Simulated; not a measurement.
# O6CdV2, HSE06: a self-consistent calculation at fixed positions

Program: an electronic-structure code (development build), plane waves with its own PAW datasets. The cell is strained, with displaced atoms. It was generated, and needn't be a real material.

## Input

Lengths are in Å, energies in eV and positions fractional. Keys for the starting density, mixing and convergence are left out.

```yaml
crystal:
  lattice:
    - [-0.035207, 3.516331, 0.046065]
    - [4.650029, -1.80434, -0.101938]
    - [2.697572, -0.109355, -6.239791]
  atoms:
    - { symbol: O, position: [0.293851, 0.62587, 0.551869] }
    - { symbol: O, position: [0.695525, 0.375057, 0.439778] }
    - { symbol: Cd, position: [0.997459, 0.000955, 0.0063] }
    - { symbol: V, position: [0.188823, 0.367095, 0.363816] }
    - { symbol: V, position: [0.826317, 0.635198, 0.63408] }
    - { symbol: O, position: [0.348788, 0.656608, 0.11983] }
    - { symbol: O, position: [0.669889, 0.329066, 0.875114] }
    - { symbol: O, position: [0.027166, 0.070491, 0.28802] }
    - { symbol: O, position: [0.951389, 0.94483, 0.692676] }
kpoints:
  mp_grid: { grid: [3, 3, 2], shift: [0, 0, 0] }
magnetization:
  spin_polarized: false
scf:
  occupations: { method: fermi_dirac }
hamiltonian:
  pseudopotentials: { kind: paw }
  xc: hse06
basis:
  ecutwfc: 420
```

## Result

The hybrid ran on the mesh above. Its free energy and density were then corrected to a 6×4×3 mesh, by adding the change that a PBE run showed between the two meshes.

- Free energy: -17486.7685 eV per cell, -1942.9743 eV per atom (its zero depends on the PAW datasets)
- Valence electrons: 82
- k-points at the start of the run: 10
- Spin: not polarised

Electrons near each atom are the smooth valence density's integral over a sphere (radii in Å: O 0.95, Cd 1.40, V 1.40). The spheres may overlap, only waves up to 11 Å⁻¹ are summed, and the values aren't ionic charges.

| Atom | Electrons |
|---|---|
| O 1 | 5.84 |
| O 2 | 5.84 |
| Cd 3 | 18.80 |
| V 4 | 14.67 |
| V 5 | 14.56 |
| O 6 | 5.79 |
| O 7 | 5.78 |
| O 8 | 5.82 |
| O 9 | 5.79 |

Long-wave Fourier components of the smooth valence density, as its integral over the cell times exp(-iG·r), in electrons:

| h k l | d, Å | Re | Im |
|---|---|---|---|
| 0 0 1 | 6.191 | -2.86 | -1.16 |
| 0 1 1 | 4.442 | 13.8 | -0.57 |
| 0 1 0 | 4.221 | -0.25 | -0.70 |
| 1 -1 0 | 3.254 | 21.5 | 1.37 |
| 1 0 0 | 3.236 | 22.4 | 0.71 |
| 0 1 2 | 3.204 | 29.9 | -0.90 |
| 1 -1 -1 | 3.125 | -7.87 | 2.50 |
| 0 0 2 | 3.096 | 11.2 | -1.65 |
| 1 0 1 | 3.040 | -9.88 | 0.44 |
| 0 1 -1 | 2.965 | 29.7 | -0.35 |
| 1 0 -1 | 2.722 | 19.6 | 0.23 |
| 1 -1 1 | 2.685 | 21.3 | -0.80 |
| 1 -1 -2 | 2.481 | 3.72 | 1.61 |
| 1 0 2 | 2.404 | 4.99 | -2.45 |

This state isn't known to be the ground state.
